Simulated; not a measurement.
# SeTh, PBE: a self-consistent calculation at fixed positions

Program: an electronic-structure code (development build), plane waves with its own PAW datasets. The cell is a known structure type with other elements put in, at an estimated volume. It was generated, and needn't be a real material.

## Input

Lengths are in Å, energies in eV and positions fractional. Keys for the starting density, mixing and convergence are left out.

```yaml
crystal:
  lattice:
    - [0.0, 2.96214, 2.96214]
    - [2.96214, 0.0, 2.96214]
    - [2.96214, 2.96214, 0.0]
  atoms:
    - { symbol: Se, position: [0.0, 0.0, 0.0] }
    - { symbol: Th, position: [0.5, 0.5, 0.5] }
kpoints:
  mp_grid: { grid: [5, 5, 5], shift: [0.0, 0.0, 0.0] }
magnetization:
  spin_polarized: false
scf:
  occupations: { method: fermi_dirac }
  lower_state_search: "off"
hamiltonian:
  pseudopotentials: { kind: paw }
  xc: pbe
basis:
  ecutwfc: 420
```

## Result

- Free energy: -18705.8182 eV per cell, -9352.9091 eV per atom (its zero depends on the PAW datasets)
- Energy extrapolated to zero smearing: -18705.7836 eV per cell
- Valence electrons: 28
- k-points at the start of the run: 10
- Spin: not polarised

Electrons near each atom are the smooth valence density's integral over a sphere (radii in Å: Se 1.40, Th 1.40). The spheres may overlap, only waves up to 11 Å⁻¹ are summed, and the values aren't ionic charges.

| Atom | Electrons |
|---|---|
| Se 1 | 15.34 |
| Th 2 | 8.57 |

Long-wave Fourier components of the smooth valence density, as its integral over the cell times exp(-iG·r), in electrons:

| h k l | d, Å | Re | Im |
|---|---|---|---|
| 1 1 1 | 3.420 | 6.92 | 0.00 |
| 0 1 0 | 3.420 | 6.92 | 0.00 |
| 1 0 0 | 3.420 | 6.92 | 0.00 |
| 0 0 1 | 3.420 | 6.92 | 0.00 |
| 0 1 1 | 2.962 | 14.5 | 0.00 |
| 1 0 1 | 2.962 | 14.5 | 0.00 |
| 1 1 0 | 2.962 | 14.5 | 0.00 |
| 1 2 1 | 2.095 | 9.48 | 0.00 |
| 2 1 1 | 2.095 | 9.48 | 0.00 |
| 0 1 -1 | 2.095 | 9.48 | 0.00 |
| 1 0 -1 | 2.095 | 9.48 | 0.00 |
| 1 1 2 | 2.095 | 9.48 | 0.00 |
| 1 -1 0 | 2.095 | 9.48 | 0.00 |
| 1 2 2 | 1.786 | 6.37 | 0.00 |

This state isn't known to be the ground state.
